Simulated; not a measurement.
# V2As2, PBE: a self-consistent calculation at fixed positions

Program: an electronic-structure code (development build), plane waves with its own PAW datasets. The cell is a known structure type with other elements put in, at an estimated volume. It was generated, and needn't be a real material.

## Input

Lengths are in Å, energies in eV and positions fractional. Keys for the starting density, mixing and convergence are left out.

```yaml
crystal:
  lattice:
    - [5.19894814, 2.59947407, 2.59947407]
    - [2.59947407, 5.19894814, 2.59947407]
    - [2.59947407, 2.59947407, 5.19894814]
  atoms:
    - { symbol: V, position: [0.0, 0.0, 0.0], spin: 2.0 }
    - { symbol: V, position: [0.5, 0.5, 0.5], spin: -2.0 }
    - { symbol: As, position: [0.25, 0.25, 0.25] }
    - { symbol: As, position: [0.75, 0.75, 0.75] }
kpoints:
  mp_grid: { grid: [6, 6, 6], shift: [0.5, 0.5, 0.5] }
magnetization:
  spin_polarized: true
scf:
  occupations: { method: fermi_dirac }
hamiltonian:
  pseudopotentials: { kind: paw }
  xc: pbe
basis:
  ecutwfc: 420
```

## Result

- Free energy: -15537.8626 eV per cell, -3884.4656 eV per atom (its zero depends on the PAW datasets)
- Energy extrapolated to zero smearing: -15537.7649 eV per cell
- Valence electrons: 56
- k-points at the start of the run: 28
- Spin: collinear
- Total spin moment of the cell: about 0.0 μB

Electrons near each atom are the smooth valence density's integral over a sphere (radii in Å: V 1.40, As 1.40). The spheres may overlap, only waves up to 11 Å⁻¹ are summed, and the values aren't ionic charges. The spin moments are the program's own, from other spheres that don't overlap.

| Atom | Electrons | Spin moment, μB |
|---|---|---|
| V 1 | 12.09 | 1.67 |
| V 2 | 12.09 | -1.67 |
| As 3 | 14.26 | 0.00 |
| As 4 | 14.26 | 0.00 |

Long-wave Fourier components of the smooth valence density, as the integral over the cell of the density times exp(-iG·r), in electrons:

| h k l | d, Å | Re | Im |
|---|---|---|---|
| 2 2 2 | 3.002 | -3.47 | 0.00 |
| 0 1 1 | 3.002 | -3.52 | 0.00 |
| 1 0 1 | 3.002 | -3.52 | 0.00 |
| 1 1 0 | 3.002 | -3.52 | 0.00 |
| 1 1 2 | 2.599 | 33.0 | 0.00 |
| 1 2 1 | 2.599 | 33.0 | 0.00 |
| 2 1 1 | 2.599 | 33.0 | 0.00 |
| 2 3 3 | 1.838 | 23.4 | 0.00 |
| 3 2 3 | 1.838 | 23.4 | 0.00 |
| 3 3 2 | 1.838 | 23.4 | 0.00 |
| 0 1 -1 | 1.838 | 23.4 | 0.00 |
| 1 0 -1 | 1.838 | 23.4 | 0.00 |
| 1 -1 0 | 1.838 | 23.4 | 0.00 |
| 2 3 1 | 1.567 | -2.54 | 0.00 |

This state isn't known to be the ground state.
